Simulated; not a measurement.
# Ni2F4, PBE: a self-consistent calculation at fixed positions

Program: an electronic-structure code (development build), plane waves with its own PAW datasets. The cell matches entry 9007538 of the Crystallography Open Database, at 0.983 times its volume per atom.

## Input

Lengths are in Å, energies in eV and positions fractional. Keys for the starting density, mixing and convergence are left out.

```yaml
crystal:
  lattice:
    - [4.62357335, 0.0, 0.0]
    - [0.0, 4.62357335, 0.0]
    - [0.0, 0.0, 3.06640619]
  atoms:
    - { symbol: Ni, position: [0.0, 0.0, 0.0], spin: 2, spin_axis: [0.44721, 0.0, 0.89443] }
    - { symbol: Ni, position: [0.5, 0.5, 0.5], spin: 2, spin_axis: [0.44721, 0.0, -0.89443] }
    - { symbol: F, position: [0.3012, 0.3012, 0.0] }
    - { symbol: F, position: [0.1988, 0.8012, 0.5] }
    - { symbol: F, position: [0.6988, 0.6988, 0.0] }
    - { symbol: F, position: [0.8012, 0.1988, 0.5] }
kpoints:
  mp_grid: { grid: [4, 4, 6], shift: [0.5, 0.5, 0.5] }
magnetization:
  noncollinear: true
  spin_orbit: false
scf:
  occupations: { method: gaussian, width: 0.2026 }
hamiltonian:
  pseudopotentials: { kind: paw }
  xc: pbe
basis:
  ecutwfc: 420
```

## Result

- Free energy: -14912.0019 eV per cell, -2485.3336 eV per atom (its zero depends on the PAW datasets)
- Energy extrapolated to zero smearing: -14912.0019 eV per cell
- Valence electrons: 64
- k-points at the start of the run: 9
- Spin: spinor wavefunctions
- Total spin moment of the cell: about (0.0, 0.0, 0.0) μB

Electrons near each atom are the smooth valence density's integral over a sphere (radii in Å: Ni 1.38, F 0.96). The spheres may overlap, only waves up to 11 Å⁻¹ are summed, and the values aren't ionic charges. The spin moments are the program's own, under a smooth weight round each atom that overlaps its neighbours', so an atom can show some of a neighbour's spin and they needn't add up to the total.

| Atom | Electrons | Spin moment (x, y, z), μB |
|---|---|---|
| Ni 1 | 17.70 | 0.00, 0.00, 1.59 |
| Ni 2 | 17.70 | 0.00, 0.00, -1.59 |
| F 3 | 6.73 | 0.00, 0.00, -0.09 |
| F 4 | 6.73 | 0.00, 0.00, 0.09 |
| F 5 | 6.73 | 0.00, 0.00, -0.09 |
| F 6 | 6.73 | 0.00, 0.00, 0.09 |

Long-wave Fourier components of the smooth valence density, as its integral over the cell times exp(-iG·r), in electrons:

| h k l | d, Å | Re | Im |
|---|---|---|---|
| 1 1 0 | 3.269 | 30.0 | 0.00 |
| 1 -1 0 | 3.269 | 30.0 | 0.00 |
| 0 1 1 | 2.555 | 18.5 | 0.00 |
| 0 1 -1 | 2.555 | 18.5 | 0.00 |
| 1 0 1 | 2.555 | 18.5 | 0.00 |
| 1 0 -1 | 2.555 | 18.5 | 0.00 |
| 0 2 0 | 2.312 | 8.75 | 0.00 |
| 2 0 0 | 2.312 | 8.75 | 0.00 |
| 1 1 1 | 2.237 | -16.0 | 0.00 |
| 1 1 -1 | 2.237 | -16.0 | 0.00 |
| 1 -1 1 | 2.237 | 16.0 | 0.00 |
| 1 -1 -1 | 2.237 | 16.0 | 0.00 |
| 1 2 0 | 2.068 | 9.40 | 0.00 |
| 1 -2 0 | 2.068 | -9.40 | 0.00 |

This state isn't known to be the ground state.
